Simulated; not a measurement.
# Nb4Ni4Ge4, PBE: a self-consistent calculation at fixed positions

Program: an electronic-structure code (development build), plane waves with its own PAW datasets. The cell matches entry 2021102 of the Crystallography Open Database, at 1.010 times its volume per atom.

## Input

Lengths are in Å, energies in eV and positions fractional. Keys for the starting density, mixing and convergence are left out.

```yaml
crystal:
  lattice:
    - [6.319648, 0.0, 0.0]
    - [0.0, 3.773689, 0.0]
    - [0.0, 0.0, 7.227027]
  atoms:
    - { symbol: Nb, position: [0.01789, 0.25, 0.67656] }
    - { symbol: Nb, position: [0.48211, 0.75, 0.17656] }
    - { symbol: Nb, position: [0.51789, 0.25, 0.82344] }
    - { symbol: Nb, position: [0.98211, 0.75, 0.32344] }
    - { symbol: Ni, position: [0.15738, 0.25, 0.06922] }
    - { symbol: Ni, position: [0.34262, 0.75, 0.56922] }
    - { symbol: Ni, position: [0.65738, 0.25, 0.43078] }
    - { symbol: Ni, position: [0.84262, 0.75, 0.93078] }
    - { symbol: Ge, position: [0.27997, 0.25, 0.38311] }
    - { symbol: Ge, position: [0.22003, 0.75, 0.88311] }
    - { symbol: Ge, position: [0.77997, 0.25, 0.11689] }
    - { symbol: Ge, position: [0.72003, 0.75, 0.61689] }
kpoints:
  mp_grid: { grid: [3, 5, 3], shift: [0.0, 0.5, 0.0] }
magnetization:
  spin_polarized: false
scf:
  occupations: { method: fermi_dirac }
  lower_state_search: "off"
hamiltonian:
  pseudopotentials: { kind: paw }
  xc: pbe
basis:
  ecutwfc: 420
```

## Result

- Free energy: -58754.1658 eV per cell, -4896.1805 eV per atom (its zero depends on the PAW datasets)
- Energy extrapolated to zero smearing: -58754.0416 eV per cell
- Valence electrons: 180
- k-points at the start of the run: 12
- Spin: not polarised

Electrons near each atom are the smooth valence density's integral over a sphere (radii in Å: Nb 1.40, Ni 1.38, Ge 1.40). The spheres may overlap, only waves up to 11 Å⁻¹ are summed, and the values aren't ionic charges.

| Atom | Electrons |
|---|---|
| Nb 1 | 11.28 |
| Nb 2 | 11.28 |
| Nb 3 | 11.28 |
| Nb 4 | 11.28 |
| Ni 5 | 18.00 |
| Ni 6 | 18.00 |
| Ni 7 | 18.00 |
| Ni 8 | 18.00 |
| Ge 9 | 13.57 |
| Ge 10 | 13.57 |
| Ge 11 | 13.57 |
| Ge 12 | 13.57 |

Long-wave Fourier components of the smooth valence density, as the integral over the cell of the density times exp(-iG·r), in electrons:

| h k l | d, Å | Re | Im |
|---|---|---|---|
| 1 0 1 | 4.757 | 21.0 | 0.00 |
| 1 0 -1 | 4.757 | 21.0 | 0.00 |
| 0 0 2 | 3.614 | 22.9 | 0.00 |
| 0 1 1 | 3.345 | -24.6 | 0.00 |
| 0 1 -1 | 3.345 | 24.6 | 0.00 |
| 2 0 0 | 3.160 | -31.4 | 0.00 |
| 1 0 2 | 3.137 | 0.71 | 0.00 |
| 1 0 -2 | 3.137 | -0.71 | 0.00 |
| 1 1 1 | 2.957 | -11.7 | 0.00 |
| 1 1 -1 | 2.957 | -11.7 | 0.00 |
| 1 -1 1 | 2.957 | 11.7 | 0.00 |
| 1 -1 -1 | 2.957 | 11.7 | 0.00 |
| 2 0 1 | 2.895 | -6.21 | 0.00 |
| 2 0 -1 | 2.895 | 6.21 | 0.00 |

This state isn't known to be the ground state. Spin polarisation was switched off, and a magnetic state may lie much lower.
